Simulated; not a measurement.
# C3N2H10, a composed functional: a self-consistent calculation at fixed positions

Program: an electronic-structure code (development build), plane waves with its own PAW datasets. The system is an isolated atom, molecule or cluster in a periodic box.

## Input

Lengths are in Å, energies in eV and positions fractional. Keys for the starting density, mixing and convergence are left out.

```yaml
crystal:
  lattice:
    - [14.801571, 0.0, 0.0]
    - [0.0, 13.953393, 0.0]
    - [0.0, 0.0, 13.921808]
  atoms:
    - { symbol: C, position: [0.416872256, 0.585377471, 0.421734226] }
    - { symbol: "N", position: [0.415545135, 0.502596176, 0.50188748] }
    - { symbol: C, position: [0.477767688, 0.430365743, 0.469493944] }
    - { symbol: "N", position: [0.566137751, 0.453897397, 0.494710724] }
    - { symbol: C, position: [0.577009621, 0.449119084, 0.595140743] }
    - { symbol: H, position: [0.473602003, 0.622343667, 0.428461281] }
    - { symbol: H, position: [0.402776666, 0.556162782, 0.371934707] }
    - { symbol: H, position: [0.362249117, 0.628907215, 0.447558189] }
    - { symbol: H, position: [0.349827971, 0.480550322, 0.498832288] }
    - { symbol: H, position: [0.453426165, 0.371092785, 0.508447479] }
    - { symbol: H, position: [0.46997279, 0.423635337, 0.39137714] }
    - { symbol: H, position: [0.585263356, 0.529525509, 0.475298385] }
    - { symbol: H, position: [0.537082811, 0.496291684, 0.628065293] }
    - { symbol: H, position: [0.567704688, 0.383719009, 0.616066811] }
    - { symbol: H, position: [0.650172029, 0.469389936, 0.620155004] }
kpoints:
  mp_grid: { grid: [1, 1, 1], shift: [0.0, 0.0, 0.0] }
magnetization:
  spin_polarized: false
scf:
  occupations: { method: methfessel_paxton, width: 0.015 }
  lower_state_search: "off"
hamiltonian:
  pseudopotentials: { kind: paw }
  xc: { exchange: r2scan, correlation: pbe }
basis:
  ecutwfc: 500
```

## Result

- Free energy: -1683.6194 eV per cell, -112.2413 eV per atom (its zero depends on the PAW datasets)
- Energy extrapolated to zero smearing: -1683.6194 eV per cell
- Valence electrons: 32
- k-points at the start of the run: 1
- Spin: not polarised

Electrons near each atom are the smooth valence density's integral over a sphere (radii in Å: C 1.06, N 1.02, H 0.66). The spheres may overlap, only waves up to 11 Å⁻¹ are summed, and the values aren't ionic charges.

| Atom | Electrons |
|---|---|
| C 1 | 4.94 |
| N 2 | 5.42 |
| C 3 | 5.07 |
| N 4 | 5.59 |
| C 5 | 5.01 |
| H 6 | 1.02 |
| H 7 | 1.30 |
| H 8 | 0.91 |
| H 9 | 0.98 |
| H 10 | 0.95 |
| H 11 | 0.90 |
| H 12 | 0.81 |
| H 13 | 1.03 |
| H 14 | 1.07 |
| H 15 | 0.80 |

Long-wave Fourier components of the smooth valence density, as its integral over the cell times exp(-iG·r), in electrons:

| h k l | d, Å | Re | Im |
|---|---|---|---|
| 1 0 0 | 14.802 | -27.7 | -1.91 |
| 0 1 0 | 13.953 | -28.7 | -2.50 |
| 0 0 1 | 13.922 | -28.6 | -0.58 |
| 1 1 0 | 10.153 | 27.5 | 3.99 |
| 1 -1 0 | 10.153 | 22.0 | -1.10 |
| 1 0 1 | 10.141 | 21.2 | 2.70 |
| 1 0 -1 | 10.141 | 28.3 | 1.42 |
| 0 1 1 | 9.855 | 27.9 | 2.53 |
| 0 1 -1 | 9.855 | 23.4 | 2.12 |
| 1 1 1 | 8.203 | -23.3 | -4.46 |
| 1 1 -1 | 8.203 | -25.7 | -3.53 |
| 1 -1 1 | 8.203 | -14.9 | 0.58 |
| 1 -1 -1 | 8.203 | -24.8 | 0.91 |
| 2 0 0 | 7.401 | 16.9 | 2.79 |

This state isn't known to be the ground state.
